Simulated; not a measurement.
# RuBiSr3, PBE: a self-consistent calculation at fixed positions

Program: an electronic-structure code (development build), plane waves with its own PAW datasets. The cell is a known structure type with other elements put in, at an estimated volume. It was generated, and needn't be a real material.

## Input

Lengths are in Å, energies in eV and positions fractional. Keys for the starting density, mixing and convergence are left out.

```yaml
crystal:
  lattice:
    - [5.239013, 0.0, 0.0]
    - [0.0, 5.239013, 0.0]
    - [0.0, 0.0, 5.239013]
  atoms:
    - { symbol: Ru, position: [0.5, 0.5, 0.5] }
    - { symbol: Bi, position: [0.0, 0.0, 0.0] }
    - { symbol: Sr, position: [0.0, 0.5, 0.5] }
    - { symbol: Sr, position: [0.5, 0.0, 0.5] }
    - { symbol: Sr, position: [0.5, 0.5, 0.0] }
kpoints:
  mp_grid: { grid: [4, 4, 4], shift: [0.5, 0.5, 0.5] }
magnetization:
  spin_polarized: false
scf:
  occupations: { method: fermi_dirac }
  lower_state_search: "off"
hamiltonian:
  pseudopotentials: { kind: paw }
  xc: pbe
basis:
  ecutwfc: 420
```

## Result

- Free energy: -28907.2513 eV per cell, -5781.4503 eV per atom (its zero depends on the PAW datasets)
- Energy extrapolated to zero smearing: -28907.2061 eV per cell
- Valence electrons: 61
- k-points at the start of the run: 4
- Spin: not polarised

Electrons near each atom are the smooth valence density's integral over a sphere (radii in Å: Ru 1.40, Bi 1.40, Sr 1.40). The spheres may overlap, only waves up to 11 Å⁻¹ are summed, and the values aren't ionic charges.

| Atom | Electrons |
|---|---|
| Ru 1 | 15.61 |
| Bi 2 | 12.91 |
| Sr 3 | 8.31 |
| Sr 4 | 8.31 |
| Sr 5 | 8.31 |

Long-wave Fourier components of the smooth valence density, as its integral over the cell times exp(-iG·r), in electrons:

| h k l | d, Å | Re | Im |
|---|---|---|---|
| 0 0 1 | 5.239 | -9.04 | 0.00 |
| 0 1 0 | 5.239 | -9.04 | 0.00 |
| 1 0 0 | 5.239 | -9.04 | 0.00 |
| 0 1 1 | 3.704 | 15.6 | 0.00 |
| 0 1 -1 | 3.704 | 15.6 | 0.00 |
| 1 0 1 | 3.704 | 15.6 | 0.00 |
| 1 0 -1 | 3.704 | 15.6 | 0.00 |
| 1 1 0 | 3.704 | 15.6 | 0.00 |
| 1 -1 0 | 3.704 | 15.6 | 0.00 |
| 1 1 1 | 3.025 | 12.1 | 0.00 |
| 1 1 -1 | 3.025 | 12.1 | 0.00 |
| 1 -1 1 | 3.025 | 12.1 | 0.00 |
| 1 -1 -1 | 3.025 | 12.1 | 0.00 |
| 0 0 2 | 2.619 | 26.8 | 0.00 |

This state isn't known to be the ground state.
